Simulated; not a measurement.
# Ba2Br6MnW, PBE: a self-consistent calculation at fixed positions

Program: an electronic-structure code (development build), plane waves with its own PAW datasets. The cell is a known structure type with other elements put in, at an estimated volume. It was generated, and needn't be a real material.

## Input

Lengths are in Å, energies in eV and positions fractional. Keys for the starting density, mixing and convergence are left out.

```yaml
crystal:
  lattice:
    - [0.0, 5.073776, 5.073776]
    - [5.073776, 0.0, 5.073776]
    - [5.073776, 5.073776, 0.0]
  atoms:
    - { symbol: Ba, position: [0.25, 0.25, 0.25] }
    - { symbol: Ba, position: [0.75, 0.75, 0.75] }
    - { symbol: Br, position: [0.75, 0.25, 0.25] }
    - { symbol: Br, position: [0.25, 0.75, 0.25] }
    - { symbol: Br, position: [0.25, 0.75, 0.75] }
    - { symbol: Br, position: [0.75, 0.25, 0.75] }
    - { symbol: Br, position: [0.25, 0.25, 0.75] }
    - { symbol: Br, position: [0.75, 0.75, 0.25] }
    - { symbol: Mn, position: [0.0, 0.0, 0.0] }
    - { symbol: W, position: [0.5, 0.5, 0.5] }
kpoints:
  mp_grid: { grid: [3, 3, 3], shift: [0.0, 0.0, 0.0] }
magnetization:
  spin_polarized: false
scf:
  occupations: { method: fermi_dirac, width: 0.1245 }
  lower_state_search: "off"
hamiltonian:
  pseudopotentials: { kind: paw }
  xc: pbe
basis:
  ecutwfc: 420
```

## Result

- Free energy: -42887.1635 eV per cell, -4288.7164 eV per atom (its zero depends on the PAW datasets)
- Energy extrapolated to zero smearing: -42886.8014 eV per cell
- Valence electrons: 91
- k-points at the start of the run: 4
- Spin: not polarised

Electrons near each atom are the smooth valence density's integral over a sphere (radii in Å: Ba 1.40, Br 1.40, Mn 1.40, W 1.40). The spheres may overlap, only waves up to 11 Å⁻¹ are summed, and the values aren't ionic charges.

| Atom | Electrons |
|---|---|
| Ba 1 | 7.30 |
| Ba 2 | 7.30 |
| Br 3 | 6.24 |
| Br 4 | 6.24 |
| Br 5 | 6.24 |
| Br 6 | 6.24 |
| Br 7 | 6.24 |
| Br 8 | 6.24 |
| Mn 9 | 14.50 |
| W 10 | 12.62 |

Long-wave Fourier components of the smooth valence density, as its integral over the cell times exp(-iG·r), in electrons:

| h k l | d, Å | Re | Im |
|---|---|---|---|
| 0 0 1 | 5.859 | 1.82 | 0.00 |
| 0 1 0 | 5.859 | 1.82 | 0.00 |
| 1 0 0 | 5.859 | 1.82 | 0.00 |
| 1 1 1 | 5.859 | 1.82 | 0.00 |
| 0 1 1 | 5.074 | 21.6 | 0.00 |
| 1 0 1 | 5.074 | 21.6 | 0.00 |
| 1 1 0 | 5.074 | 21.6 | 0.00 |
| 0 1 -1 | 3.588 | 21.7 | 0.00 |
| 1 0 -1 | 3.588 | 21.7 | 0.00 |
| 1 1 2 | 3.588 | 21.7 | 0.00 |
| 1 2 1 | 3.588 | 21.7 | 0.00 |
| 1 -1 0 | 3.588 | 21.7 | 0.00 |
| 2 1 1 | 3.588 | 21.7 | 0.00 |
| 0 1 2 | 3.060 | 3.02 | 0.00 |

This state isn't known to be the ground state.
